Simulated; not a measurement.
# In2N2, PBE: a self-consistent calculation at fixed positions

Program: an electronic-structure code (development build), plane waves with its own PAW datasets. The cell is strained, with displaced atoms. It was generated, and needn't be a real material.

## Input

Lengths are in Å, energies in eV and positions fractional. Keys for the starting density, mixing and convergence are left out.

```yaml
crystal:
  lattice:
    - [3.585502, 0.009338, -0.006873]
    - [-1.784663, 3.090907, 0.012359]
    - [-0.011074, 0.016603, 5.796803]
  atoms:
    - { symbol: In, position: [0.290268, 0.608439, 0.05965] }
    - { symbol: In, position: [0.691025, 0.336899, 0.512883] }
    - { symbol: "N", position: [0.298095, 0.611935, 0.387473] }
    - { symbol: "N", position: [0.711603, 0.241316, 0.860098] }
kpoints:
  mp_grid: { grid: [6, 6, 3], shift: [0.5, 0.0, 0.0] }
magnetization:
  spin_polarized: false
scf:
  occupations: { method: fermi_dirac, width: 0.0582 }
  lower_state_search: "off"
hamiltonian:
  pseudopotentials: { kind: paw }
  xc: pbe
basis:
  ecutwfc: 420
```

## Result

- Free energy: -11961.7558 eV per cell, -2990.4390 eV per atom (its zero depends on the PAW datasets)
- Energy extrapolated to zero smearing: -11961.7549 eV per cell
- Valence electrons: 36
- k-points at the start of the run: 54
- Spin: not polarised

Electrons near each atom are the smooth valence density's integral over a sphere (radii in Å: In 1.40, N 1.02). The spheres may overlap, only waves up to 11 Å⁻¹ are summed, and the values aren't ionic charges.

| Atom | Electrons |
|---|---|
| In 1 | 11.81 |
| In 2 | 11.78 |
| N 3 | 4.98 |
| N 4 | 4.74 |

Long-wave Fourier components of the smooth valence density, as the integral over the cell of the density times exp(-iG·r), in electrons:

| h k l | d, Å | Re | Im |
|---|---|---|---|
| 0 0 1 | 5.797 | -1.23 | -2.46 |
| 1 0 0 | 3.110 | -6.73 | -0.26 |
| 1 -1 0 | 3.096 | -12.8 | 3.58 |
| 0 1 0 | 3.095 | -12.6 | -2.99 |
| 0 0 2 | 2.898 | 12.5 | 0.64 |
| 1 0 -1 | 2.741 | 8.52 | -8.87 |
| 1 0 1 | 2.740 | -6.23 | -7.89 |
| 1 -1 -1 | 2.738 | -4.62 | 9.56 |
| 0 1 1 | 2.737 | 6.42 | 9.81 |
| 0 1 -1 | 2.724 | -5.28 | 2.93 |
| 1 -1 1 | 2.724 | 5.62 | 7.85 |
| 1 -1 -2 | 2.122 | -5.40 | 0.76 |
| 0 1 2 | 2.122 | -3.70 | 0.24 |
| 1 0 -2 | 2.121 | -0.21 | 0.36 |

This state isn't known to be the ground state.
